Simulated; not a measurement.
# NbO3Sr, r2SCAN +U with spin-orbit coupling: a self-consistent calculation at fixed positions

Program: an electronic-structure code (development build), plane waves with its own PAW datasets. The cell is a known structure type with other elements put in, at an estimated volume. It was generated, and needn't be a real material.

## Input

Lengths are in Å, energies in eV and positions fractional. Keys for the starting density, mixing and convergence are left out.

```yaml
crystal:
  lattice:
    - [4.01768612, 0.0, 0.0]
    - [0.0, 4.01768612, 0.0]
    - [0.0, 0.0, 4.01768612]
  atoms:
    - { symbol: Nb, position: [0.0, 0.0, 0.0] }
    - { symbol: O, position: [0.5, 0.0, 0.0] }
    - { symbol: O, position: [0.0, 0.5, 0.0] }
    - { symbol: O, position: [0.0, 0.0, 0.5] }
    - { symbol: Sr, position: [0.5, 0.5, 0.5] }
kpoints:
  mp_grid: { grid: [5, 5, 5], shift: [0.0, 0.0, 0.0] }
magnetization:
  noncollinear: true
  spin_orbit: true
scf:
  occupations: { method: fermi_dirac, width: 0.0277 }
hamiltonian:
  pseudopotentials: { kind: paw_fr }
  xc: r2scan
  hubbard:
    projectors: all-electron-ortho-atomic
    sites: [{ species: Nb, l: d, u_eff: 3.15 }]
basis:
  ecutwfc: 500
```

## Result

- Free energy: -9818.7169 eV per cell, -1963.7434 eV per atom (its zero depends on the PAW datasets)
- Energy extrapolated to zero smearing: -9818.7147 eV per cell
- Valence electrons: 41
- k-points at the start of the run: 63 (the crystal's symmetry wasn't imposed)
- Spin: spinor wavefunctions, with every site's spin moment under 0.01 μB

Electrons near each atom are the smooth valence density's integral over a sphere (radii in Å: Nb 1.40, O 0.95, Sr 1.40). The spheres may overlap, only waves up to 11 Å⁻¹ are summed, and the values aren't ionic charges.

| Atom | Electrons |
|---|---|
| Nb 1 | 12.03 |
| O 2 | 5.81 |
| O 3 | 5.82 |
| O 4 | 5.82 |
| Sr 5 | 8.01 |

Eigenvalues of the Hubbard occupation matrices (spin and orbital together):

- Nb 1 4d: 0.29 0.29 0.30 0.30 0.31 0.31 0.39 0.39 0.42 0.42

Long-wave Fourier components of the smooth valence density, as its integral over the cell times exp(-iG·r), in electrons:

| h k l | d, Å | Re | Im |
|---|---|---|---|
| 0 0 1 | 4.018 | 7.71 | 0.00 |
| 0 1 0 | 4.018 | 7.71 | 0.00 |
| 1 0 0 | 4.018 | 7.68 | 0.00 |
| 0 1 1 | 2.841 | 6.22 | 0.00 |
| 0 1 -1 | 2.841 | 6.22 | 0.00 |
| 1 0 1 | 2.841 | 6.21 | 0.00 |
| 1 0 -1 | 2.841 | 6.21 | 0.00 |
| 1 1 0 | 2.841 | 6.21 | 0.00 |
| 1 -1 0 | 2.841 | 6.21 | 0.00 |
| 1 1 1 | 2.320 | -9.39 | 0.00 |
| 1 1 -1 | 2.320 | -9.39 | 0.00 |
| 1 -1 1 | 2.320 | -9.39 | 0.00 |
| 1 -1 -1 | 2.320 | -9.39 | 0.00 |
| 0 0 2 | 2.009 | 15.3 | 0.00 |

A later search on this cell and these settings reached a state 41 meV per atom lower, so the state above isn't the ground state.
